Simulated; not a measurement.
# CrV2, PBE: a self-consistent calculation at fixed positions

Program: an electronic-structure code (development build), plane waves with its own PAW datasets. The cell is a known structure type with other elements put in, at an estimated volume. It was generated, and needn't be a real material.

## Input

Lengths are in Å, energies in eV and positions fractional. Keys for the starting density, mixing and convergence are left out.

```yaml
crystal:
  lattice:
    - [0.0, 2.53152116, 2.53152116]
    - [2.53152116, 0.0, 2.53152116]
    - [2.53152116, 2.53152116, 0.0]
  atoms:
    - { symbol: Cr, position: [0.0, 0.0, 0.0], spin: 3, spin_axis: [1.0, 0.0, 0.0] }
    - { symbol: V, position: [0.25, 0.25, 0.25], spin: 2, spin_axis: [1.0, 0.0, 0.0] }
    - { symbol: V, position: [0.75, 0.75, 0.75], spin: 2, spin_axis: [1.0, 0.0, 0.0] }
kpoints:
  mp_grid: { grid: [6, 6, 6], shift: [0.0, 0.0, 0.0] }
magnetization:
  noncollinear: true
  spin_orbit: false
  spin_spiral: { q: [0.5, 0.0, 0.0] }
scf:
  occupations: { method: gaussian, width: 0.037 }
hamiltonian:
  pseudopotentials: { kind: paw }
  xc: pbe
basis:
  ecutwfc: 420
```

## Result

- Free energy: -9197.9940 eV per cell, -3065.9980 eV per atom (its zero depends on the PAW datasets)
- Energy extrapolated to zero smearing: -9197.9929 eV per cell
- Valence electrons: 40
- k-points at the start of the run: 32
- Spin: spinor wavefunctions, with every site's spin moment under 0.01 μB

Electrons near each atom are the smooth valence density's integral over a sphere (radii in Å: Cr 1.40, V 1.40). The spheres may overlap, only waves up to 11 Å⁻¹ are summed, and the values aren't ionic charges.

| Atom | Electrons |
|---|---|
| Cr 1 | 15.40 |
| V 2 | 13.50 |
| V 3 | 13.50 |

Long-wave Fourier components of the smooth valence density, as its integral over the cell times exp(-iG·r), in electrons:

| h k l | d, Å | Re | Im |
|---|---|---|---|
| 0 0 1 | 2.923 | 9.36 | 0.00 |
| 0 1 0 | 2.923 | 9.36 | 0.00 |
| 1 0 0 | 2.923 | 9.35 | 0.00 |
| 1 1 1 | 2.923 | 9.36 | 0.00 |
| 0 1 1 | 2.531 | -6.25 | 0.00 |
| 1 0 1 | 2.531 | -6.25 | 0.00 |
| 1 1 0 | 2.531 | -6.25 | 0.00 |
| 0 1 -1 | 1.790 | 15.7 | 0.00 |
| 1 0 -1 | 1.790 | 15.7 | 0.00 |
| 1 1 2 | 1.790 | 15.7 | 0.00 |
| 1 2 1 | 1.790 | 15.7 | 0.00 |
| 1 -1 0 | 1.790 | 15.7 | 0.00 |
| 2 1 1 | 1.790 | 15.7 | 0.00 |
| 0 1 2 | 1.527 | 4.52 | 0.00 |

This state isn't known to be the ground state.
